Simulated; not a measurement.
# TbAl2Ge2, PBE: a self-consistent calculation at fixed positions

Program: an electronic-structure code (development build), plane waves with its own PAW datasets. The cell is strained, with displaced atoms. It was generated, and needn't be a real material.

## Input

Lengths are in Å, energies in eV and positions fractional. Keys for the starting density, mixing and convergence are left out.

```yaml
crystal:
  lattice:
    - [4.270149, 0.011756, 0.0051]
    - [-2.124894, 3.742749, 0.031173]
    - [0.008016, 0.061203, 6.579581]
  atoms:
    - { symbol: Tb, position: [0.963831, 0.958346, 0.996386] }
    - { symbol: Al, position: [0.318749, 0.662157, 0.631699] }
    - { symbol: Al, position: [0.564123, 0.301079, 0.343293] }
    - { symbol: Ge, position: [0.403117, 0.7083, 0.241045] }
    - { symbol: Ge, position: [0.64854, 0.303215, 0.740756] }
kpoints:
  mp_grid: { grid: [5, 5, 3], shift: [0.0, 0.0, 0.0] }
magnetization:
  spin_polarized: false
scf:
  occupations: { method: tetrahedron }
  lower_state_search: "off"
hamiltonian:
  pseudopotentials: { kind: paw }
  xc: pbe
basis:
  ecutwfc: 420
```

## Result

- Free energy: -19604.4497 eV per cell, -3920.8899 eV per atom (its zero depends on the PAW datasets)
- Valence electrons: 53
- k-points at the start of the run: 38
- Spin: not polarised

Electrons near each atom are the smooth valence density's integral over a sphere (radii in Å: Tb 1.40, Al 1.40, Ge 1.40). The spheres may overlap, only waves up to 11 Å⁻¹ are summed, and the values aren't ionic charges.

| Atom | Electrons |
|---|---|
| Tb 1 | 16.95 |
| Al 2 | 2.11 |
| Al 3 | 2.21 |
| Ge 4 | 13.34 |
| Ge 5 | 13.16 |

Long-wave Fourier components of the smooth valence density, as the integral over the cell of the density times exp(-iG·r), in electrons:

| h k l | d, Å | Re | Im |
|---|---|---|---|
| 0 0 1 | 6.579 | 14.1 | 0.15 |
| 0 1 0 | 3.748 | 5.78 | 3.67 |
| 1 0 0 | 3.719 | -3.63 | 5.07 |
| 1 -1 0 | 3.702 | 2.99 | 0.66 |
| 0 0 2 | 3.289 | -8.22 | -1.83 |
| 0 1 1 | 3.283 | 30.9 | 3.78 |
| 1 0 1 | 3.253 | -0.94 | 5.11 |
| 1 -1 -1 | 3.236 | -4.31 | 2.82 |
| 0 1 -1 | 3.231 | -6.15 | 4.77 |
| 1 0 -1 | 3.222 | 25.6 | -0.63 |
| 1 -1 1 | 3.216 | 29.6 | -1.65 |
| 0 1 2 | 2.495 | 14.7 | 3.42 |
| 1 0 2 | 2.478 | 21.8 | 2.01 |
| 1 -1 -2 | 2.467 | 17.2 | -2.68 |

This state isn't known to be the ground state. Spin polarisation was switched off, and a magnetic state may lie much lower.
